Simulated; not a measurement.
# H8Lu4Cd2, a composed functional: a self-consistent calculation at fixed positions

Program: an electronic-structure code (development build), plane waves with its own PAW datasets. The cell is a known structure type with other elements put in, at an estimated volume. It was generated, and needn't be a real material.

## Input

Lengths are in Å, energies in eV and positions fractional. Keys for the starting density, mixing and convergence are left out.

```yaml
crystal:
  lattice:
    - [0.0, 4.720111, 4.720111]
    - [4.720111, 0.0, 4.720111]
    - [4.720111, 4.720111, 0.0]
  atoms:
    - { symbol: H, position: [0.378, 0.378, 0.378] }
    - { symbol: H, position: [0.384, 0.872, 0.872] }
    - { symbol: H, position: [0.378, 0.378, 0.866] }
    - { symbol: H, position: [0.872, 0.384, 0.872] }
    - { symbol: H, position: [0.866, 0.378, 0.378] }
    - { symbol: H, position: [0.872, 0.872, 0.872] }
    - { symbol: H, position: [0.378, 0.866, 0.378] }
    - { symbol: H, position: [0.872, 0.872, 0.384] }
    - { symbol: Lu, position: [0.625, 0.625, 0.625] }
    - { symbol: Lu, position: [0.125, 0.625, 0.625] }
    - { symbol: Lu, position: [0.625, 0.625, 0.125] }
    - { symbol: Lu, position: [0.625, 0.125, 0.625] }
    - { symbol: Cd, position: [0.0, 0.0, 0.0] }
    - { symbol: Cd, position: [0.25, 0.25, 0.25] }
kpoints:
  mp_grid: { grid: [4, 4, 4], shift: [0.0, 0.0, 0.0] }
magnetization:
  spin_polarized: false
scf:
  occupations: { method: fermi_dirac, width: 0.0571 }
  lower_state_search: "off"
hamiltonian:
  pseudopotentials: { kind: paw }
  xc: { exchange: rpw86, correlation: pbe }
basis:
  ecutwfc: 420
```

## Result

- Free energy: -75943.5400 eV per cell, -5424.5386 eV per atom (its zero depends on the PAW datasets)
- Energy extrapolated to zero smearing: -75943.5066 eV per cell
- Valence electrons: 148
- k-points at the start of the run: 8
- Spin: not polarised

Electrons near each atom are the smooth valence density's integral over a sphere (radii in Å: H 0.66, Lu 1.40, Cd 1.40). The spheres may overlap, only waves up to 11 Å⁻¹ are summed, and the values aren't ionic charges.

| Atom | Electrons |
|---|---|
| H 1 | 0.65 |
| H 2 | 0.65 |
| H 3 | 0.65 |
| H 4 | 0.65 |
| H 5 | 0.65 |
| H 6 | 0.65 |
| H 7 | 0.65 |
| H 8 | 0.65 |
| Lu 9 | 22.90 |
| Lu 10 | 22.90 |
| Lu 11 | 22.90 |
| Lu 12 | 22.90 |
| Cd 13 | 18.65 |
| Cd 14 | 18.65 |

Long-wave Fourier components of the smooth valence density, as its integral over the cell times exp(-iG·r), in electrons:

| h k l | d, Å | Re | Im |
|---|---|---|---|
| 0 0 1 | 5.450 | -13.6 | 13.6 |
| 0 1 0 | 5.450 | -13.6 | 13.6 |
| 1 0 0 | 5.450 | -13.6 | 13.6 |
| 1 1 1 | 5.450 | -13.6 | -13.6 |
| 0 1 -1 | 3.338 | 29.1 | 0.00 |
| 1 0 -1 | 3.338 | 29.1 | 0.00 |
| 1 1 2 | 3.338 | 29.1 | 0.00 |
| 1 2 1 | 3.338 | 29.1 | 0.00 |
| 1 -1 0 | 3.338 | 29.1 | 0.00 |
| 2 1 1 | 3.338 | 29.1 | 0.00 |
| 0 1 2 | 2.846 | 36.3 | 36.3 |
| 0 2 1 | 2.846 | 36.3 | 36.3 |
| 1 0 2 | 2.846 | 36.3 | 36.3 |
| 1 1 -1 | 2.846 | 36.3 | -36.3 |

This state isn't known to be the ground state.
